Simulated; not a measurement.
# Al2Be6, PBE: a self-consistent calculation at fixed positions

Program: an electronic-structure code (development build), plane waves with its own PAW datasets. The cell is a known structure type with other elements put in, then strained and with its atoms displaced. It was generated, and needn't be a real material.

## Input

Lengths are in Å, energies in eV and positions fractional. Keys for the starting density, mixing and convergence are left out.

```yaml
crystal:
  lattice:
    - [2.378954, 4.107528, 0.004042]
    - [-2.386811, 4.112065, -0.004842]
    - [0.010476, -2.740273, 4.159844]
  atoms:
    - { symbol: Al, position: [0.988529, 0.000606, 0.992332] }
    - { symbol: Al, position: [0.494116, 0.490855, 0.496274] }
    - { symbol: Be, position: [0.894977, 0.610338, 0.751645] }
    - { symbol: Be, position: [0.236963, 0.878997, 0.739913] }
    - { symbol: Be, position: [0.60584, 0.259456, 0.730726] }
    - { symbol: Be, position: [0.115508, 0.403209, 0.263112] }
    - { symbol: Be, position: [0.7345, 0.125685, 0.24246] }
    - { symbol: Be, position: [0.373057, 0.75885, 0.259928] }
kpoints:
  mp_grid: { grid: [5, 5, 4], shift: [0.5, 0.5, 0.5] }
magnetization:
  spin_polarized: false
scf:
  occupations: { method: fermi_dirac }
  lower_state_search: "off"
hamiltonian:
  pseudopotentials: { kind: paw }
  xc: pbe
basis:
  ecutwfc: 420
```

## Result

- Free energy: -1610.2918 eV per cell, -201.2865 eV per atom (its zero depends on the PAW datasets)
- Energy extrapolated to zero smearing: -1610.2605 eV per cell
- Valence electrons: 18
- k-points at the start of the run: 50
- Spin: not polarised

Electrons near each atom are the smooth valence density's integral over a sphere (radii in Å: Al 1.40, Be 1.31). The spheres may overlap, only waves up to 11 Å⁻¹ are summed, and the values aren't ionic charges.

| Atom | Electrons |
|---|---|
| Al 1 | 3.77 |
| Al 2 | 4.00 |
| Be 3 | 2.28 |
| Be 4 | 2.34 |
| Be 5 | 2.40 |
| Be 6 | 2.33 |
| Be 7 | 2.36 |
| Be 8 | 2.29 |

Long-wave Fourier components of the smooth valence density, as its integral over the cell times exp(-iG·r), in electrons:

| h k l | d, Å | Re | Im |
|---|---|---|---|
| 0 0 1 | 4.160 | -0.32 | 0.03 |
| 1 0 0 | 3.916 | 0.01 | -0.11 |
| 0 1 0 | 3.914 | -0.17 | -0.04 |
| 1 1 -1 | 3.904 | -0.13 | -0.14 |
| 0 1 -1 | 3.447 | 2.67 | 0.05 |
| 1 0 -1 | 3.433 | 2.66 | 0.06 |
| 1 1 0 | 3.432 | 2.73 | 0.43 |
| 1 0 1 | 2.491 | 0.16 | 0.14 |
| 1 1 -2 | 2.485 | -0.03 | 0.07 |
| 0 1 1 | 2.485 | 0.13 | 0.06 |
| 1 -1 0 | 2.383 | -0.48 | -0.11 |
| 1 2 -1 | 2.377 | -0.41 | 0.11 |
| 2 1 -1 | 2.373 | -0.38 | 0.03 |
| 0 1 -2 | 2.139 | 0.05 | 0.05 |

This state isn't known to be the ground state.
